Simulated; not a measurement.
# Tl2Zn2, r2SCAN: a self-consistent calculation at fixed positions

Program: an electronic-structure code (development build), plane waves with its own PAW datasets. The cell is a known structure type with other elements put in, then strained and with its atoms displaced. It was generated, and needn't be a real material.

## Input

Lengths are in Å, energies in eV and positions fractional. Keys for the starting density, mixing and convergence are left out.

```yaml
crystal:
  lattice:
    - [2.250034, 3.880169, -0.010092]
    - [-2.16577, 3.831519, -0.100999]
    - [0.146552, -0.103398, 7.249861]
  atoms:
    - { symbol: Tl, position: [0.327151, 0.283575, 0.392906] }
    - { symbol: Tl, position: [0.59765, 0.684004, 0.860634] }
    - { symbol: Zn, position: [0.295691, 0.33121, 0.969633] }
    - { symbol: Zn, position: [0.583413, 0.720073, 0.505777] }
kpoints:
  mp_grid: { grid: [5, 5, 3], shift: [0.0, 0.0, 0.5] }
magnetization:
  spin_polarized: false
scf:
  occupations: { method: fermi_dirac }
  lower_state_search: "off"
hamiltonian:
  pseudopotentials: { kind: paw }
  xc: r2scan
basis:
  ecutwfc: 500
```

## Result

- Free energy: -29566.1180 eV per cell, -7391.5295 eV per atom (its zero depends on the PAW datasets)
- Energy extrapolated to zero smearing: -29566.0922 eV per cell
- Valence electrons: 50
- k-points at the start of the run: 38
- Spin: not polarised

Electrons near each atom are the smooth valence density's integral over a sphere (radii in Å: Tl 1.40, Zn 1.40). The spheres may overlap, only waves up to 11 Å⁻¹ are summed, and the values aren't ionic charges.

| Atom | Electrons |
|---|---|
| Tl 1 | 11.34 |
| Tl 2 | 11.40 |
| Zn 3 | 11.13 |
| Zn 4 | 11.34 |

Long-wave Fourier components of the smooth valence density, as its integral over the cell times exp(-iG·r), in electrons:

| h k l | d, Å | Re | Im |
|---|---|---|---|
| 0 0 1 | 7.243 | -1.81 | 4.18 |
| 1 0 0 | 3.868 | -22.0 | -7.00 |
| 1 1 0 | 3.854 | -18.0 | -5.11 |
| 0 1 0 | 3.792 | -11.5 | 0.53 |
| 0 0 2 | 3.622 | 18.1 | 18.8 |
| 1 1 -1 | 3.444 | -7.62 | 4.68 |
| 1 0 1 | 3.442 | -2.30 | -8.07 |
| 0 1 -1 | 3.431 | 5.71 | -3.65 |
| 1 0 -1 | 3.382 | 10.3 | -1.28 |
| 1 1 1 | 3.362 | 8.44 | 7.19 |
| 0 1 1 | 3.293 | -12.1 | -8.25 |
| 0 1 -2 | 2.687 | -8.31 | 3.95 |
| 1 1 -2 | 2.679 | -7.92 | 7.32 |
| 1 0 2 | 2.672 | -3.71 | -12.8 |

This state isn't known to be the ground state.
